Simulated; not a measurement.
# Ho, a composed functional: a self-consistent calculation at fixed positions

Program: an electronic-structure code (development build), plane waves with its own PAW datasets. The system is an isolated atom, molecule or cluster in a periodic box.

## Input

Lengths are in Å, energies in eV and positions fractional. Keys for the starting density, mixing and convergence are left out.

```yaml
crystal:
  lattice:
    - [10.805951, 0.0, 0.0]
    - [0.0, 10.805951, 0.0]
    - [0.0, 0.0, 10.805951]
  atoms:
    - { symbol: Ho, position: [0.5, 0.5, 0.5], spin: 4.0 }
kpoints:
  mp_grid: { grid: [1, 1, 1], shift: [0.0, 0.0, 0.0] }
magnetization:
  spin_polarized: true
scf:
  occupations: { method: gaussian, width: 0.1502 }
hamiltonian:
  pseudopotentials: { kind: paw }
  xc: { exchange: { b88: 0.86, slater: 0.14 }, correlation: lda }
basis:
  ecutwfc: 420
total_charge: 1
```

## Result

- Free energy: -11377.2790 eV per cell, -11377.2790 eV per atom (its zero depends on the PAW datasets)
- Energy extrapolated to zero smearing: -11377.2701 eV per cell
- Valence electrons: 20
- k-points at the start of the run: 1 (the crystal's symmetry wasn't imposed)
- Spin: collinear
- Total spin moment of the cell: about 4.0 μB

Electrons near each atom are the smooth valence density's integral over a sphere (radii in Å: Ho 1.40). The spheres may overlap, only waves up to 11 Å⁻¹ are summed, and the values aren't ionic charges. The spin moments are the program's own, from other spheres that don't overlap.

| Atom | Electrons | Spin moment, μB |
|---|---|---|
| Ho 1 | 18.74 | 4.00 |

Long-wave Fourier components of the smooth valence density, as its integral over the cell times exp(-iG·r), in electrons:

| h k l | d, Å | Re | Im |
|---|---|---|---|
| 0 0 1 | 10.806 | -19.3 | 0.00 |
| 0 1 0 | 10.806 | -19.3 | 0.00 |
| 1 0 0 | 10.806 | -19.3 | 0.00 |
| 0 1 1 | 7.641 | 18.7 | 0.00 |
| 0 1 -1 | 7.641 | 18.7 | 0.00 |
| 1 0 1 | 7.641 | 18.7 | 0.00 |
| 1 0 -1 | 7.641 | 18.7 | 0.00 |
| 1 1 0 | 7.641 | 18.7 | 0.00 |
| 1 -1 0 | 7.641 | 18.7 | 0.00 |
| 1 1 1 | 6.239 | -18.1 | 0.00 |
| 1 1 -1 | 6.239 | -18.1 | 0.00 |
| 1 -1 1 | 6.239 | -18.1 | 0.00 |
| 1 -1 -1 | 6.239 | -18.1 | 0.00 |
| 0 0 2 | 5.403 | 17.5 | 0.00 |

This state isn't known to be the ground state.
